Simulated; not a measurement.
# Si2Se2Zr2, a composed functional: a self-consistent calculation at fixed positions

Program: an electronic-structure code (development build), plane waves with its own PAW datasets. The cell is strained, with displaced atoms. It was generated, and needn't be a real material.

## Input

Lengths are in Å, energies in eV and positions fractional. Keys for the starting density, mixing and convergence are left out.

```yaml
crystal:
  lattice:
    - [3.727087, 0.080046, 0.036001]
    - [0.080046, 3.674425, -0.010127]
    - [0.083049, -0.023361, 8.317211]
  atoms:
    - { symbol: Si, position: [0.99009, 0.976918, 0.024861] }
    - { symbol: Si, position: [0.458649, 0.430823, 0.985412] }
    - { symbol: Se, position: [0.448549, 0.922347, 0.614306] }
    - { symbol: Se, position: [0.002986, 0.537456, 0.346045] }
    - { symbol: Zr, position: [0.526933, 0.020549, 0.229121] }
    - { symbol: Zr, position: [0.021258, 0.514111, 0.724737] }
kpoints:
  mp_grid: { grid: [5, 5, 2], shift: [0.0, 0.0, 0.5] }
magnetization:
  spin_polarized: false
scf:
  occupations: { method: gaussian, width: 0.185 }
  lower_state_search: "off"
hamiltonian:
  pseudopotentials: { kind: paw }
  xc: { exchange: r2scan, correlation: pbe }
basis:
  ecutwfc: 500
```

## Result

- Free energy: -20627.8666 eV per cell, -3437.9778 eV per atom (its zero depends on the PAW datasets)
- Energy extrapolated to zero smearing: -20627.8567 eV per cell
- Valence electrons: 64
- k-points at the start of the run: 25
- Spin: not polarised

Electrons near each atom are the smooth valence density's integral over a sphere (radii in Å: Si 1.40, Se 1.40, Zr 1.40). The spheres may overlap, only waves up to 11 Å⁻¹ are summed, and the values aren't ionic charges.

| Atom | Electrons |
|---|---|
| Si 1 | 3.65 |
| Si 2 | 3.54 |
| Se 3 | 15.34 |
| Se 4 | 15.24 |
| Zr 5 | 10.24 |
| Zr 6 | 10.01 |

Long-wave Fourier components of the smooth valence density, as the integral over the cell of the density times exp(-iG·r), in electrons:

| h k l | d, Å | Re | Im |
|---|---|---|---|
| 0 0 1 | 8.316 | -13.4 | -2.78 |
| 0 0 2 | 4.158 | -14.1 | -5.56 |
| 1 0 0 | 3.724 | 0.64 | -4.27 |
| 0 1 0 | 3.672 | -0.89 | 7.84 |
| 1 0 1 | 3.424 | 4.25 | -1.27 |
| 1 0 -1 | 3.374 | -4.58 | 7.26 |
| 0 1 -1 | 3.367 | 3.51 | -9.07 |
| 0 1 1 | 3.351 | -2.02 | -3.60 |
| 1 0 2 | 2.802 | -7.98 | 18.3 |
| 0 0 3 | 2.772 | 17.4 | 6.10 |
| 0 1 -2 | 2.761 | 2.17 | 18.4 |
| 1 0 -2 | 2.747 | -1.90 | -19.5 |
| 0 1 2 | 2.744 | 7.36 | -18.9 |
| 1 1 0 | 2.673 | -25.2 | -1.46 |

This state isn't known to be the ground state.
